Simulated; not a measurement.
# Tm2O8Cr2, PBE: a self-consistent calculation at fixed positions

Program: an electronic-structure code (development build), plane waves with its own PAW datasets. The cell is strained, with displaced atoms. It was generated, and needn't be a real material.

## Input

Lengths are in Å, energies in eV and positions fractional. Keys for the starting density, mixing and convergence are left out.

```yaml
crystal:
  lattice:
    - [-3.661652, 3.54679, 3.327206]
    - [3.584546, -3.481278, 3.164952]
    - [3.724262, 3.543888, -3.252674]
  atoms:
    - { symbol: Tm, position: [0.874765, 0.110116, 0.785098] }
    - { symbol: Tm, position: [0.134709, 0.877334, 0.271643] }
    - { symbol: O, position: [0.654858, 0.236844, 0.449413] }
    - { symbol: O, position: [0.18947, 0.227614, 0.536726] }
    - { symbol: O, position: [0.262737, 0.20337, 0.082941] }
    - { symbol: O, position: [0.157202, 0.622941, 0.915268] }
    - { symbol: O, position: [0.38203, 0.818667, 0.547971] }
    - { symbol: O, position: [0.794964, 0.352256, 0.060887] }
    - { symbol: O, position: [0.747278, 0.79426, 0.918133] }
    - { symbol: O, position: [0.770813, 0.747553, 0.439309] }
    - { symbol: Cr, position: [0.606779, 0.370683, 0.251405] }
    - { symbol: Cr, position: [0.385539, 0.64529, 0.819447] }
kpoints:
  mp_grid: { grid: [4, 4, 4], shift: [0.5, 0.5, 0.5] }
magnetization:
  spin_polarized: false
scf:
  occupations: { method: fermi_dirac }
  lower_state_search: "off"
hamiltonian:
  pseudopotentials: { kind: paw }
  xc: pbe
basis:
  ecutwfc: 420
```

## Result

- Free energy: -37122.7424 eV per cell, -3093.5619 eV per atom (its zero depends on the PAW datasets)
- Energy extrapolated to zero smearing: -37122.2876 eV per cell
- Valence electrons: 122
- k-points at the start of the run: 32
- Spin: not polarised

Electrons near each atom are the smooth valence density's integral over a sphere (radii in Å: Tm 1.40, O 0.95, Cr 1.40). The spheres may overlap, only waves up to 11 Å⁻¹ are summed, and the values aren't ionic charges.

| Atom | Electrons |
|---|---|
| Tm 1 | 20.97 |
| Tm 2 | 21.02 |
| O 3 | 5.70 |
| O 4 | 5.52 |
| O 5 | 5.74 |
| O 6 | 5.71 |
| O 7 | 5.57 |
| O 8 | 5.59 |
| O 9 | 5.67 |
| O 10 | 5.57 |
| Cr 11 | 15.58 |
| Cr 12 | 14.40 |

Long-wave Fourier components of the smooth valence density, as its integral over the cell times exp(-iG·r), in electrons:

| h k l | d, Å | Re | Im |
|---|---|---|---|
| 0 0 1 | 5.133 | 4.75 | -1.49 |
| 1 -1 0 | 5.043 | 2.04 | -1.22 |
| 1 0 -1 | 4.911 | 14.4 | -0.78 |
| 1 0 0 | 4.837 | 8.31 | 0.60 |
| 0 1 0 | 4.795 | 12.9 | 0.93 |
| 0 1 -1 | 4.738 | -8.47 | -3.02 |
| 1 -1 -1 | 3.653 | 57.0 | 9.96 |
| 1 -1 1 | 3.544 | -58.1 | 8.81 |
| 1 1 -1 | 3.245 | 5.75 | 5.45 |
| 1 0 -2 | 2.935 | -2.05 | -2.85 |
| 2 -1 -1 | 2.924 | 1.28 | -1.82 |
| 0 1 1 | 2.907 | -6.39 | 1.11 |
| 1 0 1 | 2.888 | -3.12 | 3.79 |
| 2 -1 0 | 2.879 | -3.36 | 3.50 |

This state isn't known to be the ground state.
